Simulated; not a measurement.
# Mg2Mn4O7, a composed functional: a self-consistent calculation at fixed positions

Program: an electronic-structure code (development build), plane waves with its own PAW datasets. The cell is a crystal's, with a point defect. It was generated, and needn't be a real material.

## Input

Lengths are in Å, energies in eV and positions fractional. Keys for the starting density, mixing and convergence are left out.

```yaml
crystal:
  lattice:
    - [-0.001138, 5.730158, -0.006429]
    - [5.728214, -0.001138, -0.132522]
    - [2.970953, 2.869721, -4.705498]
  atoms:
    - { symbol: Mg, position: [0.002203, 0.008409, 0.966006] }
    - { symbol: Mg, position: [0.734708, 0.238717, 0.528688] }
    - { symbol: Mn, position: [0.861342, 0.623959, 0.755215] }
    - { symbol: Mn, position: [0.36635, 0.619889, 0.262067] }
    - { symbol: Mn, position: [0.389847, 0.63262, 0.7511] }
    - { symbol: Mn, position: [0.36573, 0.11736, 0.258637] }
    - { symbol: O, position: [0.639132, 0.374563, 0.23767] }
    - { symbol: O, position: [0.103796, 0.370659, 0.738058] }
    - { symbol: O, position: [0.132404, 0.396353, 0.234122] }
    - { symbol: O, position: [0.145897, 0.864417, 0.249927] }
    - { symbol: O, position: [0.632047, 0.399893, 0.743732] }
    - { symbol: O, position: [0.624863, 0.88298, 0.265591] }
    - { symbol: O, position: [0.639448, 0.866483, 0.768707] }
kpoints:
  mp_grid: { grid: [4, 4, 4], shift: [0.0, 0.0, 0.5] }
magnetization:
  spin_polarized: false
scf:
  occupations: { method: methfessel_paxton, width: 0.0557 }
  lower_state_search: "off"
hamiltonian:
  pseudopotentials: { kind: paw }
  xc: { exchange: r2scan, correlation: pbe }
basis:
  ecutwfc: 500
```

## Result

- Free energy: -23445.1274 eV per cell, -1803.4713 eV per atom (its zero depends on the PAW datasets)
- Energy extrapolated to zero smearing: -23445.1280 eV per cell
- Valence electrons: 122
- k-points at the start of the run: 32
- Spin: not polarised

Electrons near each atom are the smooth valence density's integral over a sphere (radii in Å: Mg 1.40, Mn 1.40, O 0.95). The spheres may overlap, only waves up to 11 Å⁻¹ are summed, and the values aren't ionic charges.

| Atom | Electrons |
|---|---|
| Mg 1 | 9.93 |
| Mg 2 | 10.33 |
| Mn 3 | 14.84 |
| Mn 4 | 14.76 |
| Mn 5 | 14.44 |
| Mn 6 | 14.61 |
| O 7 | 5.68 |
| O 8 | 5.75 |
| O 9 | 5.69 |
| O 10 | 5.71 |
| O 11 | 5.76 |
| O 12 | 5.69 |
| O 13 | 5.79 |

Long-wave Fourier components of the smooth valence density, as its integral over the cell times exp(-iG·r), in electrons:

| h k l | d, Å | Re | Im |
|---|---|---|---|
| 0 1 1 | 4.973 | -5.77 | -12.0 |
| 1 0 1 | 4.878 | -16.9 | 7.77 |
| 1 0 0 | 4.868 | -14.0 | -4.49 |
| 0 1 0 | 4.772 | -13.4 | 7.00 |
| 0 0 1 | 4.632 | -0.86 | -2.11 |
| 1 -1 0 | 4.051 | -0.22 | 5.49 |
| 1 1 1 | 4.048 | 3.86 | -3.98 |
| 1 1 2 | 3.102 | 18.1 | 3.23 |
| 1 -1 -1 | 3.097 | 18.7 | -4.18 |
| 1 -1 1 | 3.003 | 9.48 | 4.28 |
| 1 1 0 | 2.998 | 9.52 | -3.08 |
| 2 0 1 | 2.865 | 9.67 | 4.82 |
| 0 2 1 | 2.862 | 18.1 | -1.20 |
| 0 1 2 | 2.772 | 18.1 | -14.2 |

This state isn't known to be the ground state.
